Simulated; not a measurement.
# ReKRb2B6, r2SCAN with spin-orbit coupling: a self-consistent calculation at fixed positions

Program: an electronic-structure code (development build), plane waves with its own PAW datasets. The cell is a known structure type with other elements put in, at an estimated volume. It was generated, and needn't be a real material.

## Input

Lengths are in Å, energies in eV and positions fractional. Keys for the starting density, mixing and convergence are left out.

```yaml
crystal:
  lattice:
    - [0.0, 4.236666, 4.236666]
    - [4.236666, 0.0, 4.236666]
    - [4.236666, 4.236666, 0.0]
  atoms:
    - { symbol: Re, position: [0.0, 0.0, 0.0] }
    - { symbol: K, position: [0.5, 0.5, 0.5] }
    - { symbol: Rb, position: [0.25, 0.25, 0.25] }
    - { symbol: Rb, position: [0.75, 0.75, 0.75] }
    - { symbol: B, position: [0.773, 0.227, 0.227] }
    - { symbol: B, position: [0.227, 0.773, 0.227] }
    - { symbol: B, position: [0.227, 0.773, 0.773] }
    - { symbol: B, position: [0.773, 0.227, 0.773] }
    - { symbol: B, position: [0.227, 0.227, 0.773] }
    - { symbol: B, position: [0.773, 0.773, 0.227] }
kpoints:
  mp_grid: { grid: [4, 4, 4], shift: [0.0, 0.0, 0.0] }
magnetization:
  noncollinear: true
  spin_orbit: true
scf:
  occupations: { method: cold, width: 0.0498 }
hamiltonian:
  pseudopotentials: { kind: paw_fr }
  xc: r2scan
basis:
  ecutwfc: 500
```

## Result

- Free energy: -19861.9192 eV per cell, -1986.1919 eV per atom (its zero depends on the PAW datasets)
- Energy extrapolated to zero smearing: -19861.9208 eV per cell
- Valence electrons: 60
- k-points at the start of the run: 8
- Spin: spinor wavefunctions, with every site's spin moment under 0.01 μB

Electrons near each atom are the smooth valence density's integral over a sphere (radii in Å: Re 1.40, K 1.40, Rb 1.40, B 1.15). The spheres may overlap, only waves up to 11 Å⁻¹ are summed, and the values aren't ionic charges.

| Atom | Electrons |
|---|---|
| Re 1 | 15.30 |
| K 2 | 8.60 |
| Rb 3 | 7.62 |
| Rb 4 | 7.62 |
| B 5 | 2.72 |
| B 6 | 2.72 |
| B 7 | 2.72 |
| B 8 | 2.72 |
| B 9 | 2.72 |
| B 10 | 2.72 |

Long-wave Fourier components of the smooth valence density, as its integral over the cell times exp(-iG·r), in electrons:

| h k l | d, Å | Re | Im |
|---|---|---|---|
| 0 0 1 | 4.892 | 6.64 | 0.00 |
| 0 1 0 | 4.892 | 6.64 | 0.00 |
| 1 0 0 | 4.892 | 6.64 | 0.00 |
| 1 1 1 | 4.892 | 6.64 | 0.00 |
| 0 1 1 | 4.237 | 9.94 | 0.00 |
| 1 0 1 | 4.237 | 9.94 | 0.00 |
| 1 1 0 | 4.237 | 9.94 | 0.00 |
| 0 1 -1 | 2.996 | 19.3 | 0.00 |
| 1 0 -1 | 2.996 | 19.3 | 0.00 |
| 1 1 2 | 2.996 | 19.3 | 0.00 |
| 1 2 1 | 2.996 | 19.3 | 0.00 |
| 1 -1 0 | 2.996 | 19.3 | 0.00 |
| 2 1 1 | 2.996 | 19.3 | 0.00 |
| 0 1 2 | 2.555 | 2.31 | 0.00 |

A later search on this cell and these settings reached a lower state, so the state above isn't the ground state.
